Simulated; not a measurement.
# As2Yb2B4, PBE +U: a self-consistent calculation at fixed positions

Program: an electronic-structure code (development build), plane waves with its own PAW datasets. The cell is a known structure type with other elements put in, at an estimated volume. It was generated, and needn't be a real material.

## Input

Lengths are in Å, energies in eV and positions fractional. Keys for the starting density, mixing and convergence are left out.

```yaml
crystal:
  lattice:
    - [1.62573815, 2.81585878, 0.0]
    - [-1.62573815, 2.81585878, 0.0]
    - [0.0, 0.0, 12.92168159]
  atoms:
    - { symbol: As, position: [0.3333, 0.3334, 0.25] }
    - { symbol: As, position: [0.6666, 0.6667, 0.75] }
    - { symbol: Yb, position: [0.0, 0.0, 0.0] }
    - { symbol: Yb, position: [0.0, 0.0, 0.5] }
    - { symbol: B, position: [0.3333, 0.3334, 0.59251] }
    - { symbol: B, position: [0.6666, 0.6667, 0.09251] }
    - { symbol: B, position: [0.3333, 0.3334, 0.90749] }
    - { symbol: B, position: [0.6667, 0.6667, 0.40749] }
kpoints:
  mp_grid: { grid: [6, 6, 2], shift: [0.0, 0.0, 0.5] }
magnetization:
  spin_polarized: true
scf:
  occupations: { method: fermi_dirac, width: 0.0782 }
hamiltonian:
  pseudopotentials: { kind: paw }
  xc: pbe
  hubbard:
    projectors: all-electron-ortho-atomic
    sites: [{ species: Yb, l: f, u_eff: 3.13 }]
basis:
  ecutwfc: 420
```

## Result

- Free energy: -37911.2849 eV per cell, -4738.9106 eV per atom (its zero depends on the PAW datasets)
- Energy extrapolated to zero smearing: -37911.2175 eV per cell
- Valence electrons: 90
- k-points at the start of the run: 36
- Spin: collinear, with every site's spin moment under 0.01 μB

Electrons near each atom are the smooth valence density's integral over a sphere (radii in Å: As 1.40, Yb 1.40, B 1.15). The spheres may overlap, only waves up to 11 Å⁻¹ are summed, and the values aren't ionic charges.

| Atom | Electrons |
|---|---|
| As 1 | 13.60 |
| As 2 | 13.60 |
| Yb 3 | 22.97 |
| Yb 4 | 22.97 |
| B 5 | 2.66 |
| B 6 | 2.66 |
| B 7 | 2.66 |
| B 8 | 2.66 |

Long-wave Fourier components of the smooth valence density, as its integral over the cell times exp(-iG·r), in electrons:

| h k l | d, Å | Re | Im |
|---|---|---|---|
| 0 0 2 | 6.461 | 20.7 | 0.00 |
| 0 0 4 | 3.230 | 51.4 | 0.00 |
| 0 1 0 | 2.816 | 19.6 | 0.00 |
| 1 0 0 | 2.816 | 19.6 | 0.00 |
| 1 1 0 | 2.816 | 19.6 | 0.00 |
| 0 1 1 | 2.751 | -14.1 | 0.00 |
| 0 1 -1 | 2.751 | 14.1 | 0.00 |
| 1 0 1 | 2.751 | -14.1 | -0.01 |
| 1 0 -1 | 2.751 | 14.1 | 0.00 |
| 1 1 1 | 2.751 | 14.1 | 0.00 |
| 1 1 -1 | 2.751 | -14.1 | 0.00 |
| 0 1 2 | 2.581 | 37.7 | 0.00 |
| 0 1 -2 | 2.581 | 37.7 | 0.00 |
| 1 0 2 | 2.581 | 37.7 | 0.00 |

This state isn't known to be the ground state.
